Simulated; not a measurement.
# FeSnAg2S4, r2SCAN +U: a self-consistent calculation at fixed positions

Program: an electronic-structure code (development build), plane waves with its own PAW datasets. The cell is strained, with displaced atoms. It was generated, and needn't be a real material.

## Input

Lengths are in Å, energies in eV and positions fractional. Keys for the starting density, mixing and convergence are left out.

```yaml
crystal:
  lattice:
    - [0.010568, 5.774846, 0.007235]
    - [5.836493, 0.010568, 0.004275]
    - [2.919449, 2.8858, -5.554016]
  atoms:
    - { symbol: Fe, position: [0.971654, 0.00124, 0.012565] }
    - { symbol: Sn, position: [0.478692, 0.489444, 0.993093] }
    - { symbol: Ag, position: [0.241782, 0.747186, 0.497707] }
    - { symbol: Ag, position: [0.761786, 0.260428, 0.489636] }
    - { symbol: S, position: [0.346317, 0.385412, 0.732693] }
    - { symbol: S, position: [0.629705, 0.116436, 0.258029] }
    - { symbol: S, position: [0.880954, 0.859132, 0.744386] }
    - { symbol: S, position: [0.130433, 0.612324, 0.249732] }
kpoints:
  mp_grid: { grid: [4, 4, 3], shift: [0.5, 0.0, 0.0] }
magnetization:
  spin_polarized: true
scf:
  occupations: { method: cold, width: 0.0251 }
hamiltonian:
  pseudopotentials: { kind: paw }
  xc: r2scan
  hubbard:
    projectors: all-electron-ortho-atomic
    sites: [{ species: Fe, l: d, u_eff: 2.4 }]
basis:
  ecutwfc: 500
```

## Result

- Free energy: -29357.2282 eV per cell, -3669.6535 eV per atom (its zero depends on the PAW datasets)
- Energy extrapolated to zero smearing: -29357.2282 eV per cell
- Valence electrons: 92
- k-points at the start of the run: 24
- Spin: collinear
- Total spin moment of the cell: about 4.0 μB

Electrons near each atom are the smooth valence density's integral over a sphere (radii in Å: Fe 1.40, Sn 1.40, Ag 1.40, S 1.32). The spheres may overlap, only waves up to 11 Å⁻¹ are summed, and the values aren't ionic charges. The spin moments are the program's own, from other spheres that don't overlap.

| Atom | Electrons | Spin moment, μB |
|---|---|---|
| Fe 1 | 14.99 | 3.47 |
| Sn 2 | 12.16 | 0.00 |
| Ag 3 | 18.29 | 0.02 |
| Ag 4 | 18.15 | 0.02 |
| S 5 | 5.42 | 0.03 |
| S 6 | 5.41 | 0.03 |
| S 7 | 5.37 | 0.03 |
| S 8 | 5.46 | 0.02 |

Eigenvalues of the Hubbard occupation matrices (spin up; spin down):

- Fe 1 3d: 0.99 0.99 0.99 1.00 1.00; 0.05 0.07 0.09 0.15 0.96

Long-wave Fourier components of the smooth valence density, as its integral over the cell times exp(-iG·r), in electrons:

| h k l | d, Å | Re | Im |
|---|---|---|---|
| 0 0 1 | 5.560 | -8.64 | -1.95 |
| 0 1 0 | 5.171 | 0.80 | -0.38 |
| 0 1 1 | 5.165 | 2.75 | -2.47 |
| 1 0 0 | 5.130 | 5.42 | 0.32 |
| 1 0 1 | 5.120 | 2.59 | 0.29 |
| 1 1 1 | 4.112 | -7.47 | 2.28 |
| 1 -1 0 | 4.098 | -7.65 | 3.89 |
| 1 1 0 | 3.311 | 46.2 | 15.1 |
| 1 1 2 | 3.302 | 48.4 | -8.30 |
| 1 -1 -1 | 3.300 | 46.4 | -9.57 |
| 1 -1 1 | 3.297 | 47.3 | 15.6 |
| 0 1 -1 | 3.131 | 5.35 | 1.01 |
| 0 1 2 | 3.127 | 3.70 | -2.95 |
| 1 0 -1 | 3.123 | 0.38 | 1.87 |

This state isn't known to be the ground state.
